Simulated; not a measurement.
# F6TiAg, r2SCAN: a self-consistent calculation at fixed positions

Program: an electronic-structure code (development build), plane waves with its own PAW datasets. The cell matches entry 1509334 of the Crystallography Open Database, at 0.981 times its volume per atom.

## Input

Lengths are in Å, energies in eV and positions fractional. Keys for the starting density, mixing and convergence are left out.

```yaml
crystal:
  lattice:
    - [5.12687569, 0.0, 0.0]
    - [-2.44444664, 4.5077359, 0.0]
    - [-0.12497256, -2.97779075, 4.7865048]
  atoms:
    - { symbol: F, position: [0.5802, 0.4397, 0.7236] }
    - { symbol: F, position: [0.4198, 0.5603, 0.2764] }
    - { symbol: Ti, position: [0.5, 0.0, 0.5] }
    - { symbol: F, position: [0.2685, 0.8775, 0.7277] }
    - { symbol: F, position: [0.7315, 0.1225, 0.2723] }
    - { symbol: F, position: [0.8632, 0.1258, 0.7329] }
    - { symbol: F, position: [0.1368, 0.8742, 0.2671] }
    - { symbol: Ag, position: [0.0, 0.0, 0.0] }
kpoints:
  mp_grid: { grid: [4, 5, 4], shift: [0.0, 0.5, 0.5] }
magnetization:
  spin_polarized: true
scf:
  occupations: { method: gaussian, width: 0.0571 }
hamiltonian:
  pseudopotentials: { kind: paw }
  xc: r2scan
basis:
  ecutwfc: 500
```

## Result

- Free energy: -14971.4906 eV per cell, -1871.4363 eV per atom (its zero depends on the PAW datasets)
- Energy extrapolated to zero smearing: -14971.4906 eV per cell
- Valence electrons: 73
- k-points at the start of the run: 40
- Spin: collinear
- Total spin moment of the cell: about 1.0 μB

Electrons near each atom are the smooth valence density's integral over a sphere (radii in Å: F 0.96, Ti 1.40, Ag 1.40). The spheres may overlap, only waves up to 11 Å⁻¹ are summed, and the values aren't ionic charges. The spin moments are the program's own, from other spheres that don't overlap.

| Atom | Electrons | Spin moment, μB |
|---|---|---|
| F 1 | 6.75 | 0.01 |
| F 2 | 6.75 | 0.01 |
| Ti 3 | 12.38 | 0.01 |
| F 4 | 6.74 | 0.06 |
| F 5 | 6.74 | 0.06 |
| F 6 | 6.74 | 0.09 |
| F 7 | 6.74 | 0.09 |
| Ag 8 | 17.82 | 0.63 |

Long-wave Fourier components of the smooth valence density, as the integral over the cell of the density times exp(-iG·r), in electrons:

| h k l | d, Å | Re | Im |
|---|---|---|---|
| 0 0 1 | 4.787 | 1.19 | 0.00 |
| 0 1 -1 | 4.294 | 1.27 | 0.00 |
| 1 0 0 | 4.293 | 2.03 | 0.00 |
| 1 -1 0 | 4.225 | 3.61 | 0.00 |
| 0 1 0 | 3.828 | 28.4 | 0.00 |
| 1 0 -1 | 3.827 | 26.6 | 0.00 |
| 1 -1 1 | 3.736 | 27.2 | 0.00 |
| 0 1 -2 | 2.800 | 14.2 | 0.00 |
| 1 0 1 | 2.800 | 16.9 | 0.00 |
| 1 -1 -1 | 2.798 | 14.4 | 0.00 |
| 1 1 -1 | 2.623 | 5.53 | 0.00 |
| 1 -2 1 | 2.563 | 3.43 | 0.00 |
| 2 -1 0 | 2.562 | 2.14 | 0.00 |
| 0 1 1 | 2.428 | 8.07 | 0.00 |

This state isn't known to be the ground state.
